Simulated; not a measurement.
# NaCl, PBE: a self-consistent calculation at fixed positions

Program: an electronic-structure code (development build), plane waves with its own PAW datasets. The cell is a known structure type with other elements put in, at an estimated volume. It was generated, and needn't be a real material.

## Input

Lengths are in Å, energies in eV and positions fractional. Keys for the starting density, mixing and convergence are left out.

```yaml
crystal:
  lattice:
    - [0.0, 2.914738, 2.914738]
    - [2.914738, 0.0, 2.914738]
    - [2.914738, 2.914738, 0.0]
  atoms:
    - { symbol: Na, position: [0.0, 0.0, 0.0] }
    - { symbol: Cl, position: [0.5, 0.5, 0.5] }
kpoints:
  mp_grid: { grid: [5, 5, 5], shift: [0.0, 0.0, 0.0] }
magnetization:
  spin_polarized: false
scf:
  occupations: { method: cold, width: 0.0637 }
  lower_state_search: "off"
hamiltonian:
  pseudopotentials: { kind: paw }
  xc: pbe
basis:
  ecutwfc: 420
```

## Result

- Free energy: -2569.5394 eV per cell, -1284.7697 eV per atom (its zero depends on the PAW datasets)
- Energy extrapolated to zero smearing: -2569.5394 eV per cell
- Valence electrons: 16
- k-points at the start of the run: 10
- Spin: not polarised

Electrons near each atom are the smooth valence density's integral over a sphere (radii in Å: Na 1.40, Cl 1.28). The spheres may overlap, only waves up to 11 Å⁻¹ are summed, and the values aren't ionic charges.

| Atom | Electrons |
|---|---|
| Na 1 | 8.19 |
| Cl 2 | 6.23 |

Long-wave Fourier components of the smooth valence density, as its integral over the cell times exp(-iG·r), in electrons:

| h k l | d, Å | Re | Im |
|---|---|---|---|
| 0 0 1 | 3.366 | 2.80 | 0.00 |
| 0 1 0 | 3.366 | 2.80 | 0.00 |
| 1 0 0 | 3.366 | 2.80 | 0.00 |
| 1 1 1 | 3.366 | 2.80 | 0.00 |
| 0 1 1 | 2.915 | 9.97 | 0.00 |
| 1 0 1 | 2.915 | 9.97 | 0.00 |
| 1 1 0 | 2.915 | 9.97 | 0.00 |
| 0 1 -1 | 2.061 | 6.96 | 0.00 |
| 1 0 -1 | 2.061 | 6.96 | 0.00 |
| 1 1 2 | 2.061 | 6.96 | 0.00 |
| 1 2 1 | 2.061 | 6.96 | 0.00 |
| 1 -1 0 | 2.061 | 6.96 | 0.00 |
| 2 1 1 | 2.061 | 6.96 | 0.00 |
| 0 1 2 | 1.758 | 4.02 | 0.00 |

This state isn't known to be the ground state.
